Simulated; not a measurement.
# Au, r2SCAN: a self-consistent calculation at fixed positions

Program: an electronic-structure code (development build), plane waves with its own PAW datasets. The system is an isolated atom, molecule or cluster in a periodic box.

## Input

Lengths are in Å, energies in eV and positions fractional. Keys for the starting density, mixing and convergence are left out.

```yaml
crystal:
  lattice:
    - [9.237176, 0.0, 0.0]
    - [0.0, 10.417118, 0.0]
    - [0.0, 0.0, 9.629332]
  atoms:
    - { symbol: Au, position: [0.412881, 0.262317, 0.695077] }
kpoints:
  mp_grid: { grid: [1, 1, 1], shift: [0.0, 0.0, 0.0] }
magnetization:
  spin_polarized: false
scf:
  occupations: { method: fermi_dirac }
  lower_state_search: "off"
hamiltonian:
  pseudopotentials: { kind: paw }
  xc: r2scan
basis:
  ecutwfc: 500
```

## Result

- Free energy: -13159.8809 eV per cell, -13159.8809 eV per atom (its zero depends on the PAW datasets)
- Energy extrapolated to zero smearing: -13159.8116 eV per cell
- Valence electrons: 19
- k-points at the start of the run: 1
- Spin: not polarised

Electrons near each atom are the smooth valence density's integral over a sphere (radii in Å: Au 1.40). The spheres may overlap, only waves up to 11 Å⁻¹ are summed, and the values aren't ionic charges.

| Atom | Electrons |
|---|---|
| Au 1 | 17.58 |

Long-wave Fourier components of the smooth valence density, as its integral over the cell times exp(-iG·r), in electrons:

| h k l | d, Å | Re | Im |
|---|---|---|---|
| 0 1 0 | 10.417 | -1.40 | -18.1 |
| 0 0 1 | 9.629 | -6.10 | 17.0 |
| 1 0 0 | 9.237 | -15.3 | -9.35 |
| 0 1 1 | 7.071 | 16.7 | 4.57 |
| 0 1 -1 | 7.071 | -15.8 | 7.09 |
| 1 1 0 | 6.911 | -7.80 | 15.3 |
| 1 -1 0 | 6.911 | 10.1 | -14.0 |
| 1 0 1 | 6.666 | 13.3 | -10.7 |
| 1 0 -1 | 6.666 | -3.43 | 16.7 |
| 1 1 1 | 5.615 | -11.2 | -11.9 |
| 1 1 -1 | 5.615 | 16.3 | 2.04 |
| 1 -1 1 | 5.615 | 9.27 | 13.5 |
| 1 -1 -1 | 5.615 | -15.8 | -4.52 |
| 0 2 0 | 5.209 | -15.8 | 2.47 |

This state isn't known to be the ground state.
